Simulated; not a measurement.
# W2Cl8S2, r2SCAN: a self-consistent calculation at fixed positions

Program: an electronic-structure code (development build), plane waves with its own PAW datasets. The cell is disordered. It was generated, and needn't be a real material.

## Input

Lengths are in Å, energies in eV and positions fractional. Keys for the starting density, mixing and convergence are left out.

```yaml
crystal:
  lattice:
    - [7.232012, 1.144902, -1.014854]
    - [-0.678061, 7.019986, 0.405266]
    - [0.877441, -0.822688, 5.985098]
  atoms:
    - { symbol: W, position: [0.774286, 0.801571, 0.176518] }
    - { symbol: W, position: [0.333476, 0.639642, 0.928948] }
    - { symbol: Cl, position: [0.477039, 0.567394, 0.421875] }
    - { symbol: Cl, position: [0.098317, 0.507761, 0.33153] }
    - { symbol: Cl, position: [0.764407, 0.337957, 0.086938] }
    - { symbol: Cl, position: [0.106563, 0.04876, 0.024934] }
    - { symbol: S, position: [0.797144, 0.498089, 0.677669] }
    - { symbol: S, position: [0.447969, 0.158061, 0.206318] }
    - { symbol: Cl, position: [0.503631, 0.249443, 0.667768] }
    - { symbol: Cl, position: [0.6289, 0.870353, 0.681707] }
    - { symbol: Cl, position: [0.958851, 0.166419, 0.443651] }
    - { symbol: Cl, position: [0.007375, 0.820865, 0.638118] }
kpoints:
  mp_grid: { grid: [3, 3, 3], shift: [0.0, 0.5, 0.0] }
magnetization:
  spin_polarized: false
scf:
  occupations: { method: methfessel_paxton, width: 0.0828 }
  lower_state_search: "off"
hamiltonian:
  pseudopotentials: { kind: paw }
  xc: r2scan
basis:
  ecutwfc: 500
```

## Result

- Free energy: -31255.3272 eV per cell, -2604.6106 eV per atom (its zero depends on the PAW datasets)
- Energy extrapolated to zero smearing: -31255.3256 eV per cell
- Valence electrons: 96
- k-points at the start of the run: 14
- Spin: not polarised

Electrons near each atom are the smooth valence density's integral over a sphere (radii in Å: W 1.40, Cl 1.28, S 1.32). The spheres may overlap, only waves up to 11 Å⁻¹ are summed, and the values aren't ionic charges.

| Atom | Electrons |
|---|---|
| W 1 | 11.49 |
| W 2 | 11.53 |
| Cl 3 | 6.06 |
| Cl 4 | 6.04 |
| Cl 5 | 6.00 |
| Cl 6 | 6.00 |
| S 7 | 4.71 |
| S 8 | 4.72 |
| Cl 9 | 5.99 |
| Cl 10 | 6.04 |
| Cl 11 | 6.00 |
| Cl 12 | 6.03 |

Long-wave Fourier components of the smooth valence density, as the integral over the cell of the density times exp(-iG·r), in electrons:

| h k l | d, Å | Re | Im |
|---|---|---|---|
| 1 0 0 | 7.382 | -1.56 | 8.51 |
| 0 1 0 | 7.026 | -5.21 | 10.4 |
| 0 0 1 | 6.079 | 2.63 | -4.61 |
| 1 1 0 | 5.224 | 5.89 | 5.55 |
| 1 -1 0 | 4.964 | 8.14 | 5.06 |
| 0 1 -1 | 4.819 | 5.51 | 5.16 |
| 1 0 -1 | 4.716 | -6.85 | 1.68 |
| 1 0 1 | 4.669 | 1.53 | -11.2 |
| 0 1 1 | 4.403 | -1.44 | 5.21 |
| 1 1 -1 | 4.117 | 5.42 | -11.4 |
| 1 -1 1 | 3.958 | 2.40 | -4.23 |
| 1 1 1 | 3.823 | 4.76 | 4.93 |
| 1 -1 -1 | 3.741 | -5.67 | 6.11 |
| 2 0 0 | 3.691 | 2.10 | 4.63 |

This state isn't known to be the ground state.
